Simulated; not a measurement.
# ZnF6Sn, r2SCAN: a self-consistent calculation at fixed positions

Program: an electronic-structure code (development build), plane waves with its own PAW datasets. The cell is strained, with displaced atoms. It was generated, and needn't be a real material.

## Input

Lengths are in Å, energies in eV and positions fractional. Keys for the starting density, mixing and convergence are left out.

```yaml
crystal:
  lattice:
    - [5.229915, -0.022497, 0.001016]
    - [-2.63444, 4.511961, 0.008869]
    - [-2.620556, 1.521035, 4.614175]
  atoms:
    - { symbol: Zn, position: [0.553103, 0.524504, 0.522385] }
    - { symbol: F, position: [0.466663, 0.962546, 0.248743] }
    - { symbol: F, position: [0.989521, 0.162795, 0.258035] }
    - { symbol: F, position: [0.819499, 0.581353, 0.272785] }
    - { symbol: F, position: [0.550501, 0.032192, 0.729429] }
    - { symbol: F, position: [0.943945, 0.71684, 0.780212] }
    - { symbol: F, position: [0.238287, 0.428496, 0.744998] }
    - { symbol: Sn, position: [0.991692, 0.003147, 0.95268] }
kpoints:
  mp_grid: { grid: [4, 4, 4], shift: [0.5, 0.5, 0.5] }
magnetization:
  spin_polarized: false
scf:
  occupations: { method: fermi_dirac }
  lower_state_search: "off"
hamiltonian:
  pseudopotentials: { kind: paw }
  xc: r2scan
basis:
  ecutwfc: 500
```

## Result

- Free energy: -14224.0405 eV per cell, -1778.0051 eV per atom (its zero depends on the PAW datasets)
- Energy extrapolated to zero smearing: -14224.0405 eV per cell
- Valence electrons: 68
- k-points at the start of the run: 32
- Spin: not polarised

Electrons near each atom are the smooth valence density's integral over a sphere (radii in Å: Zn 1.40, F 0.96, Sn 1.40). The spheres may overlap, only waves up to 11 Å⁻¹ are summed, and the values aren't ionic charges.

| Atom | Electrons |
|---|---|
| Zn 1 | 10.90 |
| F 2 | 6.66 |
| F 3 | 6.65 |
| F 4 | 6.68 |
| F 5 | 6.68 |
| F 6 | 6.75 |
| F 7 | 6.71 |
| Sn 8 | 12.16 |

Long-wave Fourier components of the smooth valence density, as the integral over the cell of the density times exp(-iG·r), in electrons:

| h k l | d, Å | Re | Im |
|---|---|---|---|
| 0 0 1 | 4.612 | -0.82 | 4.08 |
| 1 -1 -1 | 4.315 | 1.72 | -2.55 |
| 1 0 0 | 4.287 | 4.06 | 6.34 |
| 0 1 0 | 4.275 | 3.64 | 2.59 |
| 1 -1 0 | 3.792 | 12.5 | -1.16 |
| 0 1 1 | 3.780 | 14.7 | -3.59 |
| 1 0 -1 | 3.771 | 12.3 | -2.06 |
| 1 -1 -2 | 2.753 | 15.8 | -5.21 |
| 1 0 1 | 2.747 | 20.7 | -3.50 |
| 0 1 -1 | 2.737 | 17.2 | 2.54 |
| 2 -1 -1 | 2.615 | 1.48 | -4.57 |
| 1 -2 -1 | 2.612 | 1.67 | 2.34 |
| 1 1 0 | 2.593 | -1.36 | -1.50 |
| 0 1 2 | 2.361 | -5.90 | 3.80 |

This state isn't known to be the ground state.
